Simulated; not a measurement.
# Ho2Ag2Ga6, PBE +U: a self-consistent calculation at fixed positions

Program: an electronic-structure code (development build), plane waves with its own PAW datasets. The cell is a known structure type with other elements put in, at an estimated volume. It was generated, and needn't be a real material.

## Input

Lengths are in Å, energies in eV and positions fractional. Keys for the starting density, mixing and convergence are left out.

```yaml
crystal:
  lattice:
    - [0.0, 4.3086321, 0.0]
    - [4.3086321, 0.0, 0.0]
    - [4.3086321, 4.3086321, -10.50901168]
  atoms:
    - { symbol: Ho, position: [0.1336, 0.1336, 0.3664], spin: 4.0 }
    - { symbol: Ho, position: [0.1336, 0.1336, 0.8664], spin: 4.0 }
    - { symbol: Ag, position: [0.5204, 0.5204, 0.4796] }
    - { symbol: Ag, position: [0.5204, 0.5204, 0.9796] }
    - { symbol: Ga, position: [0.8827, 0.3827, 0.1173] }
    - { symbol: Ga, position: [0.8827, 0.3827, 0.6173] }
    - { symbol: Ga, position: [0.3827, 0.8827, 0.1173] }
    - { symbol: Ga, position: [0.3827, 0.8827, 0.6173] }
    - { symbol: Ga, position: [0.7515, 0.7515, 0.2485] }
    - { symbol: Ga, position: [0.7515, 0.7515, 0.7485] }
kpoints:
  mp_grid: { grid: [5, 5, 2], shift: [0.0, 0.0, 0.0] }
magnetization:
  spin_polarized: true
scf:
  occupations: { method: gaussian, width: 0.0262 }
hamiltonian:
  pseudopotentials: { kind: paw }
  xc: pbe
  hubbard: { projectors: atomic, sites: [{ species: Ho, l: f, u_eff: 5.41 }] }
basis:
  ecutwfc: 420
```

## Result

- Free energy: -60519.9736 eV per cell, -6051.9974 eV per atom (its zero depends on the PAW datasets)
- Energy extrapolated to zero smearing: -60519.9731 eV per cell
- Valence electrons: 158
- k-points at the start of the run: 26 (the crystal's symmetry wasn't imposed)
- Spin: collinear
- Total spin moment of the cell: about 6.3 μB

Electrons near each atom are the smooth valence density's integral over a sphere (radii in Å: Ho 1.40, Ag 1.40, Ga 1.40). The spheres may overlap, only waves up to 11 Å⁻¹ are summed, and the values aren't ionic charges. The spin moments are the program's own, from other spheres that don't overlap.

| Atom | Electrons | Spin moment, μB |
|---|---|---|
| Ho 1 | 18.94 | 3.12 |
| Ho 2 | 18.94 | 3.12 |
| Ag 3 | 18.35 | 0.00 |
| Ag 4 | 18.35 | 0.00 |
| Ga 5 | 12.14 | 0.00 |
| Ga 6 | 12.14 | 0.00 |
| Ga 7 | 12.14 | 0.00 |
| Ga 8 | 12.14 | 0.00 |
| Ga 9 | 12.30 | 0.00 |
| Ga 10 | 12.30 | 0.00 |

Long-wave Fourier components of the smooth valence density, as its integral over the cell times exp(-iG·r), in electrons:

| h k l | d, Å | Re | Im |
|---|---|---|---|
| 0 0 2 | 5.255 | 9.71 | -1.83 |
| 0 1 0 | 3.987 | -8.03 | 0.83 |
| 0 1 2 | 3.987 | -8.03 | -0.84 |
| 1 0 0 | 3.987 | -8.03 | 0.83 |
| 1 0 2 | 3.987 | -8.03 | -0.84 |
| 1 1 2 | 3.047 | 34.6 | 0.00 |
| 1 -1 0 | 3.047 | 34.6 | 0.00 |
| 0 1 4 | 2.718 | -42.7 | 23.3 |
| 0 1 -2 | 2.718 | -42.7 | -23.3 |
| 1 0 4 | 2.718 | -42.7 | 23.3 |
| 1 0 -2 | 2.718 | -42.7 | -23.3 |
| 1 1 0 | 2.636 | -0.86 | -63.6 |
| 1 1 4 | 2.636 | -0.86 | 63.6 |
| 1 -1 2 | 2.636 | -0.86 | 63.6 |

This state isn't known to be the ground state. An open f shell has many self-consistent states, and a run often ends in a higher one.
